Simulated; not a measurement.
# O6Al2Ag6N2, PBE: a self-consistent calculation at fixed positions

Program: an electronic-structure code (development build), plane waves with its own PAW datasets. The cell is a known structure type with other elements put in, at an estimated volume. It was generated, and needn't be a real material.

## Input

Lengths are in Å, energies in eV and positions fractional. Keys for the starting density, mixing and convergence are left out.

```yaml
crystal:
  lattice:
    - [4.042794, 2.334109, 3.622051]
    - [-4.042794, 2.334109, 3.622051]
    - [0.0, -4.668219, 3.622051]
  atoms:
    - { symbol: O, position: [0.1848, 0.1373, 0.8483] }
    - { symbol: O, position: [0.8483, 0.1848, 0.1373] }
    - { symbol: O, position: [0.1373, 0.8483, 0.1848] }
    - { symbol: O, position: [0.3483, 0.6373, 0.6848] }
    - { symbol: O, position: [0.6373, 0.6848, 0.3483] }
    - { symbol: O, position: [0.6848, 0.3483, 0.6373] }
    - { symbol: Al, position: [0.0, 0.0, 0.0] }
    - { symbol: Al, position: [0.5, 0.5, 0.5] }
    - { symbol: Ag, position: [0.9859, 0.8343, 0.5198] }
    - { symbol: Ag, position: [0.5198, 0.9859, 0.8343] }
    - { symbol: Ag, position: [0.8343, 0.5198, 0.9859] }
    - { symbol: Ag, position: [0.0198, 0.3343, 0.4859] }
    - { symbol: Ag, position: [0.3343, 0.4859, 0.0198] }
    - { symbol: Ag, position: [0.4859, 0.0198, 0.3343] }
    - { symbol: "N", position: [0.8523, 0.8523, 0.8523] }
    - { symbol: "N", position: [0.3523, 0.3523, 0.3523] }
kpoints:
  mp_grid: { grid: [3, 3, 3], shift: [0.5, 0.5, 0.5] }
magnetization:
  spin_polarized: false
scf:
  occupations: { method: fermi_dirac }
  lower_state_search: "off"
hamiltonian:
  pseudopotentials: { kind: paw }
  xc: pbe
basis:
  ecutwfc: 420
```

## Result

- Free energy: -50777.7132 eV per cell, -3173.6071 eV per atom (its zero depends on the PAW datasets)
- Energy extrapolated to zero smearing: -50777.5392 eV per cell
- Valence electrons: 166
- k-points at the start of the run: 6
- Spin: not polarised

Electrons near each atom are the smooth valence density's integral over a sphere (radii in Å: O 0.95, Al 1.40, Ag 1.40, N 1.02). The spheres may overlap, only waves up to 11 Å⁻¹ are summed, and the values aren't ionic charges.

| Atom | Electrons |
|---|---|
| O 1 | 5.71 |
| O 2 | 5.71 |
| O 3 | 5.71 |
| O 4 | 5.71 |
| O 5 | 5.71 |
| O 6 | 5.71 |
| Al 7 | 7.00 |
| Al 8 | 7.00 |
| Ag 9 | 18.02 |
| Ag 10 | 18.02 |
| Ag 11 | 18.02 |
| Ag 12 | 18.02 |
| Ag 13 | 18.02 |
| Ag 14 | 18.02 |
| N 15 | 5.00 |
| N 16 | 5.00 |

Long-wave Fourier components of the smooth valence density, as its integral over the cell times exp(-iG·r), in electrons:

| h k l | d, Å | Re | Im |
|---|---|---|---|
| 0 1 1 | 4.293 | -19.5 | 1.83 |
| 1 0 1 | 4.293 | -19.5 | 1.83 |
| 1 1 0 | 4.293 | -19.5 | 1.83 |
| 1 -1 0 | 4.043 | -10.9 | 0.00 |
| 0 1 -1 | 4.043 | -10.9 | 0.00 |
| 1 0 -1 | 4.043 | -10.9 | 0.00 |
| 0 2 0 | 2.943 | 25.1 | 19.4 |
| 2 0 0 | 2.943 | 25.1 | 19.4 |
| 0 0 2 | 2.943 | 25.1 | 19.4 |
| 0 1 2 | 2.698 | -32.6 | 17.2 |
| 0 2 1 | 2.698 | 32.6 | -17.2 |
| 1 0 2 | 2.698 | 32.6 | -17.2 |
| 1 2 0 | 2.698 | -32.6 | 17.2 |
| 2 0 1 | 2.698 | -32.6 | 17.2 |

This state isn't known to be the ground state.
